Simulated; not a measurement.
# YSi2Co2, a composed functional: a self-consistent calculation at fixed positions

Program: an electronic-structure code (development build), plane waves with its own PAW datasets. The cell is a known structure type with other elements put in, at an estimated volume. It was generated, and needn't be a real material.

## Input

Lengths are in Å, energies in eV and positions fractional. Keys for the starting density, mixing and convergence are left out.

```yaml
crystal:
  lattice:
    - [0.0, 4.016368, 0.0]
    - [4.016368, 0.0, 0.0]
    - [2.008184, 2.008184, -4.941996]
  atoms:
    - { symbol: "Y", position: [0.0, 0.0, 0.0] }
    - { symbol: Si, position: [0.375, 0.375, 0.25] }
    - { symbol: Si, position: [0.625, 0.625, 0.75] }
    - { symbol: Co, position: [0.75, 0.25, 0.5] }
    - { symbol: Co, position: [0.25, 0.75, 0.5] }
kpoints:
  mp_grid: { grid: [3, 3, 3], shift: [0, 0, 0] }
magnetization:
  spin_polarized: false
scf:
  occupations: { method: fermi_dirac, width: 0.0557 }
hamiltonian:
  pseudopotentials: { kind: paw }
  xc:
    exchange: pbe
    correlation: pbe
    exx: { coeff: 0.163, omega: 0.299 }
basis:
  ecutwfc: 420
```

## Result

The hybrid ran on the mesh above. Its free energy and density were then corrected to a 5×5×4 mesh, by adding the change that a PBE run showed between the two meshes.

- Free energy: -15375.1914 eV per cell, -3075.0383 eV per atom (its zero depends on the PAW datasets)
- Valence electrons: 53
- k-points at the start of the run: 6
- Spin: not polarised

Electrons near each atom are the smooth valence density's integral over a sphere (radii in Å: Y 1.40, Si 1.40, Co 1.39). The spheres may overlap, only waves up to 11 Å⁻¹ are summed, and the values aren't ionic charges.

| Atom | Electrons |
|---|---|
| Y 1 | 8.82 |
| Si 2 | 3.62 |
| Si 3 | 3.62 |
| Co 4 | 16.83 |
| Co 5 | 16.83 |

Long-wave Fourier components of the smooth valence density, as its integral over the cell times exp(-iG·r), in electrons:

| h k l | d, Å | Re | Im |
|---|---|---|---|
| 0 0 1 | 4.942 | -22.2 | 0.00 |
| 0 1 0 | 3.721 | 4.02 | 0.00 |
| 0 1 1 | 3.721 | 4.02 | 0.00 |
| 1 0 0 | 3.721 | 4.02 | 0.00 |
| 1 0 1 | 3.721 | 4.02 | 0.00 |
| 1 1 1 | 2.840 | -17.9 | 0.00 |
| 1 -1 0 | 2.840 | -17.9 | 0.00 |
| 0 1 2 | 2.547 | 5.03 | 0.00 |
| 0 1 -1 | 2.547 | 5.03 | 0.00 |
| 1 0 2 | 2.547 | 5.03 | 0.00 |
| 1 0 -1 | 2.547 | 5.03 | 0.00 |
| 0 0 2 | 2.471 | 25.3 | 0.00 |
| 1 1 0 | 2.462 | 26.5 | 0.00 |
| 1 1 2 | 2.462 | 26.5 | 0.00 |

This state isn't known to be the ground state.
